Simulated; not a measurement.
# O8TaIn3, r2SCAN: a self-consistent calculation at fixed positions

Program: an electronic-structure code (development build), plane waves with its own PAW datasets. The cell is a known structure type with other elements put in, at an estimated volume. It was generated, and needn't be a real material.

## Input

Lengths are in Å, energies in eV and positions fractional. Keys for the starting density, mixing and convergence are left out.

```yaml
crystal:
  lattice:
    - [-3.17667, 3.17667, 3.631123]
    - [3.17667, -3.17667, 3.631123]
    - [3.17667, 3.17667, -3.631123]
  atoms:
    - { symbol: O, position: [0.339, 0.339, 0.272] }
    - { symbol: O, position: [0.661, 0.933, 0.0] }
    - { symbol: O, position: [0.067, 0.067, 0.728] }
    - { symbol: O, position: [0.933, 0.661, 0.0] }
    - { symbol: Ta, position: [0.0, 0.0, 0.0] }
    - { symbol: In, position: [0.5, 0.5, 0.0] }
    - { symbol: O, position: [0.272, 0.272, 0.428] }
    - { symbol: O, position: [0.728, 0.156, 0.0] }
    - { symbol: O, position: [0.844, 0.844, 0.572] }
    - { symbol: O, position: [0.156, 0.728, 0.0] }
    - { symbol: In, position: [0.75, 0.25, 0.5] }
    - { symbol: In, position: [0.25, 0.75, 0.5] }
kpoints:
  mp_grid: { grid: [4, 4, 4], shift: [0.5, 0.5, 0.5] }
magnetization:
  spin_polarized: false
scf:
  occupations: { method: fermi_dirac }
  lower_state_search: "off"
hamiltonian:
  pseudopotentials: { kind: paw }
  xc: r2scan
basis:
  ecutwfc: 500
```

## Result

- Free energy: -31311.5308 eV per cell, -2609.2942 eV per atom (its zero depends on the PAW datasets)
- Energy extrapolated to zero smearing: -31311.5307 eV per cell
- Valence electrons: 100
- k-points at the start of the run: 11
- Spin: not polarised

Electrons near each atom are the smooth valence density's integral over a sphere (radii in Å: O 0.95, Ta 1.40, In 1.40). The spheres may overlap, only waves up to 11 Å⁻¹ are summed, and the values aren't ionic charges.

| Atom | Electrons |
|---|---|
| O 1 | 6.22 |
| O 2 | 6.22 |
| O 3 | 6.22 |
| O 4 | 6.22 |
| Ta 5 | 12.95 |
| In 6 | 11.40 |
| O 7 | 6.16 |
| O 8 | 6.16 |
| O 9 | 6.16 |
| O 10 | 6.16 |
| In 11 | 11.40 |
| In 12 | 11.40 |

Long-wave Fourier components of the smooth valence density, as its integral over the cell times exp(-iG·r), in electrons:

| h k l | d, Å | Re | Im |
|---|---|---|---|
| 0 1 -1 | 4.782 | 7.71 | 0.00 |
| 1 0 0 | 4.782 | 7.71 | 0.00 |
| 0 1 0 | 4.782 | 7.71 | 0.00 |
| 1 0 -1 | 4.782 | 7.71 | 0.00 |
| 0 0 1 | 4.492 | 9.26 | 0.00 |
| 1 -1 0 | 4.492 | 9.26 | 0.00 |
| 1 1 -1 | 3.631 | -2.35 | 0.00 |
| 1 -1 1 | 3.177 | 12.1 | 0.00 |
| 1 -1 -1 | 3.177 | 12.1 | 0.00 |
| 1 1 0 | 2.824 | 22.0 | 15.7 |
| 0 2 -1 | 2.824 | 22.0 | -15.7 |
| 1 1 -2 | 2.824 | 22.0 | 15.7 |
| 2 0 -1 | 2.824 | 22.0 | -15.7 |
| 1 0 1 | 2.646 | -4.43 | 13.8 |

This state isn't known to be the ground state.
